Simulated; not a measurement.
# Ru2AlNb, a composed functional: a self-consistent calculation at fixed positions

Program: an electronic-structure code (development build), plane waves with its own PAW datasets. The cell is strained, with displaced atoms. It was generated, and needn't be a real material.

## Input

Lengths are in Å, energies in eV and positions fractional. Keys for the starting density, mixing and convergence are left out.

```yaml
crystal:
  lattice:
    - [0.011906, 3.168382, 3.072209]
    - [3.13299, 0.000135, 3.083979]
    - [3.082011, 3.129173, 0.051114]
  atoms:
    - { symbol: Ru, position: [0.197058, 0.250196, 0.222723] }
    - { symbol: Ru, position: [0.67251, 0.777853, 0.76146] }
    - { symbol: Al, position: [0.969444, 0.974525, 0.108589] }
    - { symbol: Nb, position: [0.460097, 0.486474, 0.477679] }
kpoints:
  mp_grid: { grid: [3, 3, 3], shift: [0, 0, 0] }
magnetization:
  spin_polarized: false
scf:
  occupations: { method: gaussian, width: 0.0262 }
hamiltonian:
  pseudopotentials: { kind: paw }
  xc: { exchange: pbe, correlation: pbe, exx: { coeff: 0.282 } }
basis:
  ecutwfc: 420
```

## Result

The hybrid ran on the mesh above. Its free energy and density were then corrected to a 5×5×5 mesh, by adding the change that a PBE run showed between the two meshes.

- Free energy: -16854.3451 eV per cell, -4213.5863 eV per atom (its zero depends on the PAW datasets)
- Valence electrons: 48
- k-points at the start of the run: 14
- Spin: not polarised

Electrons near each atom are the smooth valence density's integral over a sphere (radii in Å: Ru 1.40, Al 1.40, Nb 1.40). The spheres may overlap, only waves up to 11 Å⁻¹ are summed, and the values aren't ionic charges.

| Atom | Electrons |
|---|---|
| Ru 1 | 15.44 |
| Ru 2 | 15.47 |
| Al 3 | 2.86 |
| Nb 4 | 11.50 |

Long-wave Fourier components of the smooth valence density, as the integral over the cell of the density times exp(-iG·r), in electrons:

| h k l | d, Å | Re | Im |
|---|---|---|---|
| 1 1 1 | 3.605 | -8.98 | -5.13 |
| 0 1 0 | 3.604 | -5.07 | -0.71 |
| 1 0 0 | 3.584 | -8.38 | -2.49 |
| 0 0 1 | 3.525 | -4.41 | -1.57 |
| 1 0 1 | 3.148 | -11.0 | -6.67 |
| 0 1 1 | 3.101 | -12.2 | 1.98 |
| 1 1 0 | 3.052 | -11.7 | -3.80 |
| 1 -1 0 | 2.223 | 16.0 | 7.10 |
| 2 1 1 | 2.206 | 12.7 | 12.3 |
| 1 2 1 | 2.198 | 16.0 | 5.92 |
| 1 1 2 | 2.195 | 15.1 | 7.78 |
| 0 1 -1 | 2.177 | 17.1 | -2.07 |
| 1 0 -1 | 2.153 | 15.9 | 4.84 |
| 2 0 1 | 1.900 | -2.60 | -1.73 |

This state isn't known to be the ground state.
